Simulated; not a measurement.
# P6BaPb, r2SCAN: a self-consistent calculation at fixed positions

Program: an electronic-structure code (development build), plane waves with its own PAW datasets. The cell is a known structure type with other elements put in, at an estimated volume. It was generated, and needn't be a real material.

## Input

Lengths are in Å, energies in eV and positions fractional. Keys for the starting density, mixing and convergence are left out.

```yaml
crystal:
  lattice:
    - [5.44742, 0.0, 0.0]
    - [-0.647827, 5.408763, 0.0]
    - [-0.647827, -0.730053, 5.359266]
  atoms:
    - { symbol: P, position: [0.272, 0.272, 0.861] }
    - { symbol: P, position: [0.861, 0.272, 0.272] }
    - { symbol: P, position: [0.272, 0.861, 0.272] }
    - { symbol: P, position: [0.728, 0.728, 0.139] }
    - { symbol: P, position: [0.728, 0.139, 0.728] }
    - { symbol: P, position: [0.139, 0.728, 0.728] }
    - { symbol: Ba, position: [0.5, 0.5, 0.5] }
    - { symbol: Pb, position: [0.0, 0.0, 0.0] }
kpoints:
  mp_grid: { grid: [4, 4, 4], shift: [0.0, 0.0, 0.0] }
magnetization:
  spin_polarized: false
scf:
  occupations: { method: fermi_dirac }
  lower_state_search: "off"
hamiltonian:
  pseudopotentials: { kind: paw }
  xc: r2scan
basis:
  ecutwfc: 500
```

## Result

- Free energy: -22425.6688 eV per cell, -2803.2086 eV per atom (its zero depends on the PAW datasets)
- Energy extrapolated to zero smearing: -22425.5902 eV per cell
- Valence electrons: 54
- k-points at the start of the run: 13
- Spin: not polarised

Electrons near each atom are the smooth valence density's integral over a sphere (radii in Å: P 1.39, Ba 1.40, Pb 1.40). The spheres may overlap, only waves up to 11 Å⁻¹ are summed, and the values aren't ionic charges.

| Atom | Electrons |
|---|---|
| P 1 | 4.56 |
| P 2 | 4.56 |
| P 3 | 4.56 |
| P 4 | 4.56 |
| P 5 | 4.56 |
| P 6 | 4.56 |
| Ba 7 | 7.65 |
| Pb 8 | 13.40 |

Long-wave Fourier components of the smooth valence density, as its integral over the cell times exp(-iG·r), in electrons:

| h k l | d, Å | Re | Im |
|---|---|---|---|
| 0 1 0 | 5.359 | 6.83 | 0.00 |
| 1 0 0 | 5.359 | 6.83 | 0.00 |
| 0 0 1 | 5.359 | 6.83 | 0.00 |
| 1 -1 0 | 4.074 | 11.0 | 0.00 |
| 0 1 -1 | 4.074 | 11.0 | 0.00 |
| 1 0 -1 | 4.074 | 11.0 | 0.00 |
| 0 1 1 | 3.557 | 14.9 | 0.00 |
| 1 0 1 | 3.557 | 14.9 | 0.00 |
| 1 1 0 | 3.557 | 14.9 | 0.00 |
| 1 1 -1 | 3.244 | 7.69 | 0.00 |
| 1 -1 1 | 3.244 | 7.69 | 0.00 |
| 1 -1 -1 | 3.244 | 7.69 | 0.00 |
| 1 1 1 | 2.746 | -2.87 | 0.00 |
| 0 2 0 | 2.680 | 3.62 | 0.00 |

This state isn't known to be the ground state.
